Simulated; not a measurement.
# Cu2F4, LDA +U: a self-consistent calculation at fixed positions

Program: an electronic-structure code (development build), plane waves with its own PAW datasets. The cell is a known structure type with other elements put in, at an estimated volume. It was generated, and needn't be a real material.

## Input

Lengths are in Å, energies in eV and positions fractional. Keys for the starting density, mixing and convergence are left out.

```yaml
crystal:
  lattice:
    - [4.78156286, 0.0, 0.0]
    - [0.0, 4.78156286, 0.0]
    - [0.0, 0.0, 3.14316837]
  symmetry: { detect: false, time_reversal: true }
  atoms:
    - { symbol: Cu, position: [0.0, 0.0, 0.0], spin: 1.0 }
    - { symbol: Cu, position: [0.5, 0.5, 0.5], spin: 1.0 }
    - { symbol: F, position: [0.304, 0.304, 0.0] }
    - { symbol: F, position: [0.696, 0.696, 0.0] }
    - { symbol: F, position: [0.804, 0.196, 0.5] }
    - { symbol: F, position: [0.196, 0.804, 0.5] }
kpoints:
  mp_grid: { grid: [4, 4, 6], shift: [0.5, 0.5, 0.5] }
magnetization:
  spin_polarized: true
scf:
  occupations: { method: fermi_dirac, width: 0.0182 }
hamiltonian:
  pseudopotentials: { kind: paw }
  xc: lda
  hubbard:
    projectors: all-electron-ortho-atomic
    sites: [{ species: Cu, l: d, u_eff: 6.82 }]
basis:
  ecutwfc: 420
```

## Result

- Free energy: -16281.3576 eV per cell, -2713.5596 eV per atom (its zero depends on the PAW datasets)
- Energy extrapolated to zero smearing: -16281.3576 eV per cell
- Valence electrons: 66
- k-points at the start of the run: 48
- Spin: collinear
- Total spin moment of the cell: about 0.0 μB

Electrons near each atom are the smooth valence density's integral over a sphere (radii in Å: Cu 1.40, F 0.96). The spheres may overlap, only waves up to 11 Å⁻¹ are summed, and the values aren't ionic charges. The spin moments are the program's own, from other spheres that don't overlap.

| Atom | Electrons | Spin moment, μB |
|---|---|---|
| Cu 1 | 18.48 | -0.81 |
| Cu 2 | 18.48 | 0.81 |
| F 3 | 6.69 | -0.03 |
| F 4 | 6.69 | -0.03 |
| F 5 | 6.69 | 0.03 |
| F 6 | 6.69 | 0.03 |

Long-wave Fourier components of the smooth valence density, as its integral over the cell times exp(-iG·r), in electrons:

| h k l | d, Å | Re | Im |
|---|---|---|---|
| 1 1 0 | 3.381 | 32.5 | 0.00 |
| 1 -1 0 | 3.381 | 32.5 | 0.00 |
| 0 1 1 | 2.627 | 20.2 | 0.00 |
| 0 1 -1 | 2.627 | 20.2 | 0.00 |
| 1 0 1 | 2.627 | 20.2 | 0.00 |
| 1 0 -1 | 2.627 | 20.2 | 0.00 |
| 0 2 0 | 2.391 | 11.1 | 0.00 |
| 2 0 0 | 2.391 | 11.1 | 0.00 |
| 1 1 1 | 2.302 | -16.1 | 0.00 |
| 1 1 -1 | 2.302 | -16.1 | 0.00 |
| 1 -1 1 | 2.302 | 16.1 | 0.00 |
| 1 -1 -1 | 2.302 | 16.1 | 0.00 |
| 1 2 0 | 2.138 | 10.2 | 0.00 |
| 1 -2 0 | 2.138 | -10.2 | 0.00 |

This state isn't known to be the ground state.
